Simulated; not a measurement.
# Pt3Zn3Gd3, a composed functional: a self-consistent calculation at fixed positions

Program: an electronic-structure code (development build), plane waves with its own PAW datasets. The cell is a known structure type with other elements put in, then strained and with its atoms displaced. It was generated, and needn't be a real material.

## Input

Lengths are in Å, energies in eV and positions fractional. Keys for the starting density, mixing and convergence are left out.

```yaml
crystal:
  lattice:
    - [3.51167, 6.109763, -0.014987]
    - [-3.523304, 6.11648, 0.028883]
    - [-0.022691, 0.00415, 3.636167]
  atoms:
    - { symbol: Pt, position: [0.992906, 0.001853, 0.51408] }
    - { symbol: Zn, position: [0.250541, 0.75056, 0.020224] }
    - { symbol: Zn, position: [0.747638, 0.995054, 0.996045] }
    - { symbol: Zn, position: [0.998701, 0.246422, 0.98822] }
    - { symbol: Gd, position: [0.591682, 0.421781, 0.487409] }
    - { symbol: Gd, position: [0.422245, 0.982891, 0.490742] }
    - { symbol: Gd, position: [0.98964, 0.591985, 0.482592] }
    - { symbol: Pt, position: [0.33469, 0.337784, 0.010252] }
    - { symbol: Pt, position: [0.661129, 0.673571, 0.995471] }
kpoints:
  mp_grid: { grid: [3, 3, 5], shift: [0.0, 0.0, 0.5] }
magnetization:
  spin_polarized: false
scf:
  occupations: { method: cold, width: 0.2455 }
  lower_state_search: standard
hamiltonian:
  pseudopotentials: { kind: paw }
  xc: { exchange: r2scan, correlation: pbesol }
basis:
  ecutwfc: 500
```

## Result

- Free energy: -75698.3264 eV per cell, -8410.9252 eV per atom (its zero depends on the PAW datasets)
- Energy extrapolated to zero smearing: -75698.4363 eV per cell
- Valence electrons: 144
- k-points at the start of the run: 23
- Spin: not polarised

Electrons near each atom are the smooth valence density's integral over a sphere (radii in Å: Pt 1.40, Zn 1.40, Gd 1.40). The spheres may overlap, only waves up to 11 Å⁻¹ are summed, and the values aren't ionic charges.

| Atom | Electrons |
|---|---|
| Pt 1 | 17.36 |
| Zn 2 | 11.59 |
| Zn 3 | 11.61 |
| Zn 4 | 11.56 |
| Gd 5 | 16.15 |
| Gd 6 | 16.15 |
| Gd 7 | 16.13 |
| Pt 8 | 17.26 |
| Pt 9 | 17.45 |

Long-wave Fourier components of the smooth valence density, as its integral over the cell times exp(-iG·r), in electrons:

| h k l | d, Å | Re | Im |
|---|---|---|---|
| 1 1 0 | 6.113 | 0.24 | -1.59 |
| 0 1 0 | 6.102 | 0.18 | 3.52 |
| 1 0 0 | 6.092 | -1.11 | 2.74 |
| 0 0 1 | 3.636 | 4.10 | -2.62 |
| 1 2 0 | 3.529 | 13.0 | -6.40 |
| 2 1 0 | 3.523 | 13.8 | 4.86 |
| 1 -1 0 | 3.517 | 13.5 | -1.75 |
| 0 1 1 | 3.140 | -4.70 | 1.43 |
| 1 0 -1 | 3.136 | -4.71 | -4.01 |
| 1 1 1 | 3.128 | -4.86 | 2.34 |
| 1 1 -1 | 3.122 | -7.79 | 0.73 |
| 1 0 1 | 3.109 | -8.68 | -0.08 |
| 0 1 -1 | 3.107 | -6.91 | -3.78 |
| 2 2 0 | 3.057 | 11.1 | -1.21 |

This state isn't known to be the ground state.
